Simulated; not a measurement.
# Tl4S4, PBEsol: a self-consistent calculation at fixed positions

Program: an electronic-structure code (development build), plane waves with its own PAW datasets. The cell is a known structure type with other elements put in, at an estimated volume, with no exact symmetry. It was generated, and needn't be a real material.

## Input

Lengths are in Å, energies in eV and positions fractional. Keys for the starting density, mixing and convergence are left out.

```yaml
crystal:
  lattice:
    - [-3.83307101, 3.76816803, 3.34354443]
    - [3.79817873, -3.76554141, 3.30058548]
    - [3.85710529, 3.78957569, -3.34053713]
  atoms:
    - { symbol: Tl, position: [0.765769, 0.264958, 0.50465] }
    - { symbol: Tl, position: [0.257883, 0.738625, 0.507718] }
    - { symbol: Tl, position: [0.239915, 0.243825, 0.007498] }
    - { symbol: Tl, position: [0.748314, 0.750949, 0.995798] }
    - { symbol: S, position: [0.687469, 0.204801, 0.865137] }
    - { symbol: S, position: [0.214796, 0.350492, 0.516252] }
    - { symbol: S, position: [0.33116, 0.818962, 0.145899] }
    - { symbol: S, position: [0.805735, 0.669096, 0.478108] }
kpoints:
  mp_grid: { grid: [4, 4, 4], shift: [0.5, 0.0, 0.5] }
magnetization:
  spin_polarized: false
scf:
  occupations: { method: fermi_dirac }
  lower_state_search: "off"
hamiltonian:
  pseudopotentials: { kind: paw }
  xc: pbesol
basis:
  ecutwfc: 420
```

## Result

- Free energy: -48723.6649 eV per cell, -6090.4581 eV per atom (its zero depends on the PAW datasets)
- Energy extrapolated to zero smearing: -48723.6603 eV per cell
- Valence electrons: 76
- k-points at the start of the run: 32
- Spin: not polarised

Electrons near each atom are the smooth valence density's integral over a sphere (radii in Å: Tl 1.40, S 1.32). The spheres may overlap, only waves up to 11 Å⁻¹ are summed, and the values aren't ionic charges.

| Atom | Electrons |
|---|---|
| Tl 1 | 11.35 |
| Tl 2 | 11.40 |
| Tl 3 | 11.18 |
| Tl 4 | 11.19 |
| S 5 | 5.19 |
| S 6 | 5.29 |
| S 7 | 5.19 |
| S 8 | 5.21 |

Long-wave Fourier components of the smooth valence density, as its integral over the cell times exp(-iG·r), in electrons:

| h k l | d, Å | Re | Im |
|---|---|---|---|
| 0 0 1 | 5.395 | -3.21 | 0.21 |
| 1 -1 0 | 5.361 | -3.00 | 1.54 |
| 1 0 -1 | 5.044 | 0.82 | 0.27 |
| 1 0 0 | 4.992 | -0.36 | 0.06 |
| 0 1 0 | 4.992 | -2.86 | 0.10 |
| 0 1 -1 | 4.988 | 2.43 | -0.06 |
| 1 -1 -1 | 3.827 | 25.0 | -0.05 |
| 1 -1 1 | 3.779 | 24.5 | -1.52 |
| 1 1 -1 | 3.322 | -18.0 | -1.74 |
| 1 0 -2 | 3.054 | 9.95 | -0.14 |
| 2 -1 -1 | 3.043 | -6.27 | 0.55 |
| 0 1 1 | 3.032 | 9.26 | -0.75 |
| 0 1 -2 | 3.029 | -7.07 | 0.15 |
| 1 0 1 | 3.020 | -6.35 | 0.54 |

This state isn't known to be the ground state.
